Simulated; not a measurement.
# CdAs2Rh6, r2SCAN: a self-consistent calculation at fixed positions

Program: an electronic-structure code (development build), plane waves with its own PAW datasets. The cell is a known structure type with other elements put in, at an estimated volume. It was generated, and needn't be a real material.

## Input

Lengths are in Å, energies in eV and positions fractional. Keys for the starting density, mixing and convergence are left out.

```yaml
crystal:
  lattice:
    - [5.315543, 0.0, 0.0]
    - [-2.657771, 4.603397, 0.0]
    - [0.0, 0.0, 5.358601]
  atoms:
    - { symbol: Cd, position: [0.0, 0.0, 0.0] }
    - { symbol: As, position: [0.3333, 0.6667, 0.5] }
    - { symbol: As, position: [0.6667, 0.3333, 0.5] }
    - { symbol: Rh, position: [0.6243, 0.0, 0.2913] }
    - { symbol: Rh, position: [0.0, 0.6243, 0.2913] }
    - { symbol: Rh, position: [0.3757, 0.3757, 0.2913] }
    - { symbol: Rh, position: [0.0, 0.3757, 0.7087] }
    - { symbol: Rh, position: [0.3757, 0.0, 0.7087] }
    - { symbol: Rh, position: [0.6243, 0.6243, 0.7087] }
kpoints:
  mp_grid: { grid: [4, 4, 4], shift: [0.0, 0.0, 0.0] }
magnetization:
  spin_polarized: false
scf:
  occupations: { method: methfessel_paxton, width: 0.1871 }
  lower_state_search: "off"
hamiltonian:
  pseudopotentials: { kind: paw }
  xc: r2scan
basis:
  ecutwfc: 500
```

## Result

- Free energy: -56472.4629 eV per cell, -6274.7181 eV per atom (its zero depends on the PAW datasets)
- Energy extrapolated to zero smearing: -56472.4656 eV per cell
- Valence electrons: 152
- k-points at the start of the run: 24
- Spin: not polarised

Electrons near each atom are the smooth valence density's integral over a sphere (radii in Å: Cd 1.40, As 1.40, Rh 1.40). The spheres may overlap, only waves up to 11 Å⁻¹ are summed, and the values aren't ionic charges.

| Atom | Electrons |
|---|---|
| Cd 1 | 19.24 |
| As 2 | 18.62 |
| As 3 | 18.62 |
| Rh 4 | 17.28 |
| Rh 5 | 17.28 |
| Rh 6 | 17.28 |
| Rh 7 | 17.28 |
| Rh 8 | 17.28 |
| Rh 9 | 17.28 |

Long-wave Fourier components of the smooth valence density, as its integral over the cell times exp(-iG·r), in electrons:

| h k l | d, Å | Re | Im |
|---|---|---|---|
| 0 0 1 | 5.359 | -31.1 | 0.00 |
| 0 1 0 | 4.603 | -7.44 | 0.00 |
| 1 0 0 | 4.603 | -7.44 | 0.00 |
| 1 -1 0 | 4.603 | -7.46 | 0.00 |
| 0 1 1 | 3.492 | 28.3 | 0.00 |
| 0 1 -1 | 3.492 | 28.3 | 0.00 |
| 1 0 1 | 3.492 | 28.3 | 0.00 |
| 1 0 -1 | 3.492 | 28.3 | 0.00 |
| 1 -1 1 | 3.492 | 28.3 | 0.00 |
| 1 -1 -1 | 3.492 | 28.3 | 0.00 |
| 0 0 2 | 2.679 | -19.4 | 0.00 |
| 1 1 0 | 2.658 | 3.68 | 0.00 |
| 1 -2 0 | 2.658 | 3.68 | 0.00 |
| 2 -1 0 | 2.658 | 3.68 | 0.00 |

This state isn't known to be the ground state.
